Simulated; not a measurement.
# Sc2Fe4, PBE: a self-consistent calculation at fixed positions

Program: an electronic-structure code (development build), plane waves with its own PAW datasets. The cell is strained, with displaced atoms. It was generated, and needn't be a real material.

## Input

Lengths are in Å, energies in eV and positions fractional. Keys for the starting density, mixing and convergence are left out.

```yaml
crystal:
  lattice:
    - [-0.042556, 3.558406, 3.557208]
    - [3.466273, 0.07459, 3.440062]
    - [3.47972, 3.454706, 0.061143]
  atoms:
    - { symbol: Sc, position: [0.908034, 0.031939, 0.026581] }
    - { symbol: Sc, position: [0.238245, 0.245807, 0.269373] }
    - { symbol: Fe, position: [0.591414, 0.671985, 0.538639] }
    - { symbol: Fe, position: [0.147269, 0.607939, 0.628095] }
    - { symbol: Fe, position: [0.664584, 0.595249, 0.144212] }
    - { symbol: Fe, position: [0.596233, 0.182862, 0.650843] }
kpoints:
  mp_grid: { grid: [5, 5, 5], shift: [0.5, 0.0, 0.0] }
magnetization:
  spin_polarized: false
scf:
  occupations: { method: fermi_dirac }
  lower_state_search: "off"
hamiltonian:
  pseudopotentials: { kind: paw }
  xc: pbe
basis:
  ecutwfc: 420
```

## Result

- Free energy: -22192.2758 eV per cell, -3698.7126 eV per atom (its zero depends on the PAW datasets)
- Energy extrapolated to zero smearing: -22192.1187 eV per cell
- Valence electrons: 86
- k-points at the start of the run: 63
- Spin: not polarised

Electrons near each atom are the smooth valence density's integral over a sphere (radii in Å: Sc 1.40, Fe 1.40). The spheres may overlap, only waves up to 11 Å⁻¹ are summed, and the values aren't ionic charges.

| Atom | Electrons |
|---|---|
| Sc 1 | 9.86 |
| Sc 2 | 9.82 |
| Fe 3 | 16.66 |
| Fe 4 | 16.12 |
| Fe 5 | 16.49 |
| Fe 6 | 16.32 |

Long-wave Fourier components of the smooth valence density, as the integral over the cell of the density times exp(-iG·r), in electrons:

| h k l | d, Å | Re | Im |
|---|---|---|---|
| 1 0 0 | 4.116 | -13.6 | 12.0 |
| 1 1 1 | 4.050 | -20.5 | 0.13 |
| 0 0 1 | 3.955 | -14.6 | 3.85 |
| 0 1 0 | 3.935 | -13.9 | 5.82 |
| 0 1 1 | 3.494 | 9.13 | -3.20 |
| 1 0 1 | 3.466 | 14.6 | 5.57 |
| 1 1 0 | 3.464 | 0.38 | 1.78 |
| 2 1 1 | 2.515 | 10.4 | -6.26 |
| 1 0 -1 | 2.480 | 8.06 | 7.21 |
| 1 -1 0 | 2.470 | 8.49 | 1.82 |
| 1 1 2 | 2.451 | 14.1 | -11.6 |
| 1 2 1 | 2.441 | 12.9 | 5.52 |
| 0 1 -1 | 2.390 | 7.37 | -6.45 |
| 2 1 0 | 2.132 | 16.1 | 17.9 |

This state isn't known to be the ground state. Spin polarisation was switched off, and a magnetic state may lie much lower.
